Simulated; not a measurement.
# Nd2Sn6, r2SCAN +U: a self-consistent calculation at fixed positions

Program: an electronic-structure code (development build), plane waves with its own PAW datasets. The cell matches entry 1523883 of the Crystallography Open Database, at 1.032 times its volume per atom.

## Input

Lengths are in Å, energies in eV and positions fractional. Keys for the starting density, mixing and convergence are left out.

```yaml
crystal:
  lattice:
    - [4.75507873, 0.0, 4.75507873]
    - [0.0, 4.75507873, 0.0]
    - [4.75507873, 0.0, -4.75507873]
  atoms:
    - { symbol: Nd, position: [0.0, 0.0, 0.0], spin: 3.0 }
    - { symbol: Nd, position: [0.5, 0.0, 0.5], spin: 3.0 }
    - { symbol: Sn, position: [0.25, 0.5, 0.75] }
    - { symbol: Sn, position: [0.75, 0.5, 0.25] }
    - { symbol: Sn, position: [0.0, 0.0, 0.5] }
    - { symbol: Sn, position: [0.5, 0.0, 0.0] }
    - { symbol: Sn, position: [0.25, 0.5, 0.25] }
    - { symbol: Sn, position: [0.75, 0.5, 0.75] }
kpoints:
  mp_grid: { grid: [3, 4, 3], shift: [0.5, 0.5, 0.5] }
magnetization:
  spin_polarized: true
scf:
  occupations: { method: fermi_dirac, width: 0.0318 }
hamiltonian:
  pseudopotentials: { kind: paw }
  xc: r2scan
  hubbard: { projectors: atomic, sites: [{ species: Nd, l: f, u_eff: 5.37 }] }
basis:
  ecutwfc: 500
```

## Result

- Free energy: -50925.1345 eV per cell, -6365.6418 eV per atom (its zero depends on the PAW datasets)
- Energy extrapolated to zero smearing: -50925.1274 eV per cell
- Valence electrons: 112
- k-points at the start of the run: 18 (the crystal's symmetry wasn't imposed)
- Spin: collinear
- Total spin moment of the cell: about 7.1 μB

Electrons near each atom are the smooth valence density's integral over a sphere (radii in Å: Nd 1.40, Sn 1.40). The spheres may overlap, only waves up to 11 Å⁻¹ are summed, and the values aren't ionic charges. The spin moments are the program's own, from other spheres that don't overlap.

| Atom | Electrons | Spin moment, μB |
|---|---|---|
| Nd 1 | 11.45 | 3.18 |
| Nd 2 | 11.45 | 3.18 |
| Sn 3 | 12.22 | 0.07 |
| Sn 4 | 12.22 | 0.07 |
| Sn 5 | 12.21 | 0.02 |
| Sn 6 | 12.21 | 0.03 |
| Sn 7 | 12.22 | 0.07 |
| Sn 8 | 12.22 | 0.07 |

Long-wave Fourier components of the smooth valence density, as its integral over the cell times exp(-iG·r), in electrons:

| h k l | d, Å | Re | Im |
|---|---|---|---|
| 0 1 0 | 4.755 | -2.18 | 0.00 |
| 1 0 1 | 4.755 | -2.14 | 0.00 |
| 1 0 -1 | 4.755 | -2.14 | 0.00 |
| 0 0 2 | 3.362 | -3.31 | 0.00 |
| 1 1 1 | 3.362 | -3.28 | 0.00 |
| 1 1 -1 | 3.362 | -3.28 | 0.00 |
| 1 -1 1 | 3.362 | -3.28 | 0.00 |
| 1 -1 -1 | 3.362 | -3.28 | 0.00 |
| 2 0 0 | 3.362 | -3.31 | 0.00 |
| 0 1 2 | 2.745 | 56.4 | 0.00 |
| 0 1 -2 | 2.745 | 56.4 | 0.00 |
| 2 1 0 | 2.745 | 56.4 | 0.00 |
| 2 -1 0 | 2.745 | 56.4 | 0.00 |
| 0 2 0 | 2.377 | 47.6 | 0.00 |

This state isn't known to be the ground state. An open f shell has many self-consistent states, and a run often ends in a higher one.
